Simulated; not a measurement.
# Nb10Ge6, r2SCAN: a self-consistent calculation at fixed positions

Program: an electronic-structure code (development build), plane waves with its own PAW datasets. The cell is a known structure type with other elements put in, at an estimated volume. It was generated, and needn't be a real material.

## Input

Lengths are in Å, energies in eV and positions fractional. Keys for the starting density, mixing and convergence are left out.

```yaml
crystal:
  lattice:
    - [7.573114, 0.0, 0.0]
    - [-3.786557, 6.558512, 0.0]
    - [0.0, 0.0, 5.274851]
  atoms:
    - { symbol: Nb, position: [0.25, 0.0, 0.25] }
    - { symbol: Nb, position: [0.25, 0.25, 0.75] }
    - { symbol: Nb, position: [0.0, 0.25, 0.25] }
    - { symbol: Nb, position: [0.75, 0.0, 0.75] }
    - { symbol: Nb, position: [0.75, 0.75, 0.25] }
    - { symbol: Nb, position: [0.0, 0.75, 0.75] }
    - { symbol: Ge, position: [0.61, 0.0, 0.25] }
    - { symbol: Ge, position: [0.61, 0.61, 0.75] }
    - { symbol: Ge, position: [0.0, 0.61, 0.25] }
    - { symbol: Ge, position: [0.39, 0.0, 0.75] }
    - { symbol: Ge, position: [0.39, 0.39, 0.25] }
    - { symbol: Ge, position: [0.0, 0.39, 0.75] }
    - { symbol: Nb, position: [0.3333, 0.6667, 0.0] }
    - { symbol: Nb, position: [0.6666, 0.3333, 0.5] }
    - { symbol: Nb, position: [0.6667, 0.3333, 0.0] }
    - { symbol: Nb, position: [0.3334, 0.6667, 0.5] }
kpoints:
  mp_grid: { grid: [3, 3, 4], shift: [0.0, 0.0, 0.0] }
magnetization:
  spin_polarized: false
scf:
  occupations: { method: fermi_dirac }
  lower_state_search: "off"
hamiltonian:
  pseudopotentials: { kind: paw }
  xc: r2scan
basis:
  ecutwfc: 500
```

## Result

- Free energy: -71461.3091 eV per cell, -4466.3318 eV per atom (its zero depends on the PAW datasets)
- Energy extrapolated to zero smearing: -71461.1586 eV per cell
- Valence electrons: 214
- k-points at the start of the run: 14
- Spin: not polarised

Electrons near each atom are the smooth valence density's integral over a sphere (radii in Å: Nb 1.40, Ge 1.40). The spheres may overlap, only waves up to 11 Å⁻¹ are summed, and the values aren't ionic charges.

| Atom | Electrons |
|---|---|
| Nb 1 | 11.32 |
| Nb 2 | 11.32 |
| Nb 3 | 11.32 |
| Nb 4 | 11.32 |
| Nb 5 | 11.32 |
| Nb 6 | 11.32 |
| Ge 7 | 13.56 |
| Ge 8 | 13.55 |
| Ge 9 | 13.55 |
| Ge 10 | 13.56 |
| Ge 11 | 13.55 |
| Ge 12 | 13.55 |
| Nb 13 | 11.70 |
| Nb 14 | 11.70 |
| Nb 15 | 11.70 |
| Nb 16 | 11.70 |

Long-wave Fourier components of the smooth valence density, as its integral over the cell times exp(-iG·r), in electrons:

| h k l | d, Å | Re | Im |
|---|---|---|---|
| 0 1 0 | 6.559 | -13.8 | 0.00 |
| 1 0 0 | 6.559 | -13.8 | 0.00 |
| 1 -1 0 | 6.559 | -13.8 | 0.00 |
| 1 1 0 | 3.787 | -12.3 | 0.00 |
| 1 -2 0 | 3.787 | -12.3 | 0.00 |
| 2 -1 0 | 3.787 | -12.3 | 0.00 |
| 0 2 0 | 3.279 | -1.89 | 0.00 |
| 2 0 0 | 3.279 | -1.87 | 0.00 |
| 2 -2 0 | 3.279 | -1.87 | 0.00 |
| 1 1 1 | 3.076 | 16.7 | 0.00 |
| 1 1 -1 | 3.076 | -16.7 | 0.00 |
| 1 -2 1 | 3.076 | 16.7 | 0.00 |
| 1 -2 -1 | 3.076 | -16.7 | 0.00 |
| 2 -1 1 | 3.076 | -16.7 | 0.00 |

This state isn't known to be the ground state.
